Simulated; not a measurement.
# SbIBr, r2SCAN: a self-consistent calculation at fixed positions

Program: an electronic-structure code (development build), plane waves with its own PAW datasets. The system is an isolated atom, molecule or cluster in a periodic box.

## Input

Lengths are in Å, energies in eV and positions fractional. Keys for the starting density, mixing and convergence are left out.

```yaml
crystal:
  lattice:
    - [10.588704, 0.0, 0.0]
    - [0.0, 10.709491, 0.0]
    - [0.0, 0.0, 10.422506]
  atoms:
    - { symbol: Sb, position: [0.586628074, 0.477828931, 0.60840376] }
    - { symbol: I, position: [0.385449847, 0.618897445, 0.602653691] }
    - { symbol: Br, position: [0.614550153, 0.381102555, 0.39159624] }
kpoints:
  mp_grid: { grid: [1, 1, 1], shift: [0.0, 0.0, 0.0] }
magnetization:
  spin_polarized: false
scf:
  occupations: { method: gaussian, width: 0.0592 }
  lower_state_search: "off"
hamiltonian:
  pseudopotentials: { kind: paw }
  xc: r2scan
total_charge: 1
basis:
  ecutwfc: 500
```

## Result

- Free energy: -16814.9924 eV per cell, -5604.9975 eV per atom (its zero depends on the PAW datasets)
- Energy extrapolated to zero smearing: -16814.9924 eV per cell
- Valence electrons: 38
- k-points at the start of the run: 1
- Spin: not polarised

Electrons near each atom are the smooth valence density's integral over a sphere (radii in Å: Sb 1.40, I 1.40, Br 1.40). The spheres may overlap, only waves up to 11 Å⁻¹ are summed, and the values aren't ionic charges.

| Atom | Electrons |
|---|---|
| Sb 1 | 12.82 |
| I 2 | 15.01 |
| Br 3 | 5.97 |

Long-wave Fourier components of the smooth valence density, as its integral over the cell times exp(-iG·r), in electrons:

| h k l | d, Å | Re | Im |
|---|---|---|---|
| 0 1 0 | 10.710 | -30.1 | 4.58 |
| 1 0 0 | 10.589 | -28.6 | 0.78 |
| 0 0 1 | 10.422 | -28.4 | 14.1 |
| 1 1 0 | 7.530 | 33.3 | -5.44 |
| 1 -1 0 | 7.530 | 12.5 | 1.09 |
| 0 1 1 | 7.469 | 14.9 | -15.7 |
| 0 1 -1 | 7.469 | 30.1 | 8.45 |
| 1 0 1 | 7.428 | 25.6 | -11.4 |
| 1 0 -1 | 7.428 | 17.2 | 10.8 |
| 1 1 1 | 6.104 | -21.5 | 16.5 |
| 1 1 -1 | 6.104 | -28.4 | -8.48 |
| 1 -1 1 | 6.104 | -16.6 | 5.49 |
| 1 -1 -1 | 6.104 | -2.02 | -7.80 |
| 0 2 0 | 5.355 | 13.2 | -5.48 |

This state isn't known to be the ground state.
